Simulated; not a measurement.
# LaSi2V2, r2SCAN: a self-consistent calculation at fixed positions

Program: an electronic-structure code (development build), plane waves with its own PAW datasets. The cell is a known structure type with other elements put in, then strained and with its atoms displaced. It was generated, and needn't be a real material.

## Input

Lengths are in Å, energies in eV and positions fractional. Keys for the starting density, mixing and convergence are left out.

```yaml
crystal:
  lattice:
    - [0.003941, 4.084053, -0.007317]
    - [4.113395, 0.003941, -0.007012]
    - [2.066897, 2.052585, -4.82635]
  atoms:
    - { symbol: La, position: [0.985253, 0.982396, 0.003233] }
    - { symbol: Si, position: [0.431053, 0.378972, 0.196681] }
    - { symbol: Si, position: [0.597746, 0.615189, 0.800107] }
    - { symbol: V, position: [0.777474, 0.23933, 0.492165] }
    - { symbol: V, position: [0.270356, 0.766761, 0.491486] }
kpoints:
  mp_grid: { grid: [5, 5, 4], shift: [0.5, 0.5, 0.0] }
magnetization:
  spin_polarized: false
scf:
  occupations: { method: fermi_dirac, width: 0.1454 }
  lower_state_search: "off"
hamiltonian:
  pseudopotentials: { kind: paw }
  xc: r2scan
basis:
  ecutwfc: 500
```

## Result

- Free energy: -13376.8295 eV per cell, -2675.3659 eV per atom (its zero depends on the PAW datasets)
- Energy extrapolated to zero smearing: -13376.6697 eV per cell
- Valence electrons: 45
- k-points at the start of the run: 51
- Spin: not polarised

Electrons near each atom are the smooth valence density's integral over a sphere (radii in Å: La 1.40, Si 1.40, V 1.40). The spheres may overlap, only waves up to 11 Å⁻¹ are summed, and the values aren't ionic charges.

| Atom | Electrons |
|---|---|
| La 1 | 8.45 |
| Si 2 | 4.26 |
| Si 3 | 4.18 |
| V 4 | 12.35 |
| V 5 | 12.36 |

Long-wave Fourier components of the smooth valence density, as its integral over the cell times exp(-iG·r), in electrons:

| h k l | d, Å | Re | Im |
|---|---|---|---|
| 0 0 1 | 4.819 | -12.6 | -1.24 |
| 0 1 1 | 3.788 | 0.65 | 0.37 |
| 0 1 0 | 3.779 | 4.54 | 0.54 |
| 1 0 1 | 3.765 | 2.34 | 0.69 |
| 1 0 0 | 3.756 | 2.77 | 0.76 |
| 1 1 1 | 2.901 | -10.3 | 2.47 |
| 1 -1 0 | 2.895 | -10.2 | 1.82 |
| 0 1 2 | 2.536 | 4.24 | 0.32 |
| 1 0 2 | 2.530 | 3.67 | 0.11 |
| 0 1 -1 | 2.528 | 1.97 | 0.46 |
| 1 0 -1 | 2.521 | 2.70 | 0.35 |
| 1 1 2 | 2.491 | 17.3 | -0.54 |
| 1 -1 1 | 2.482 | 16.9 | -1.24 |
| 1 -1 -1 | 2.482 | 17.2 | -2.64 |

This state isn't known to be the ground state.
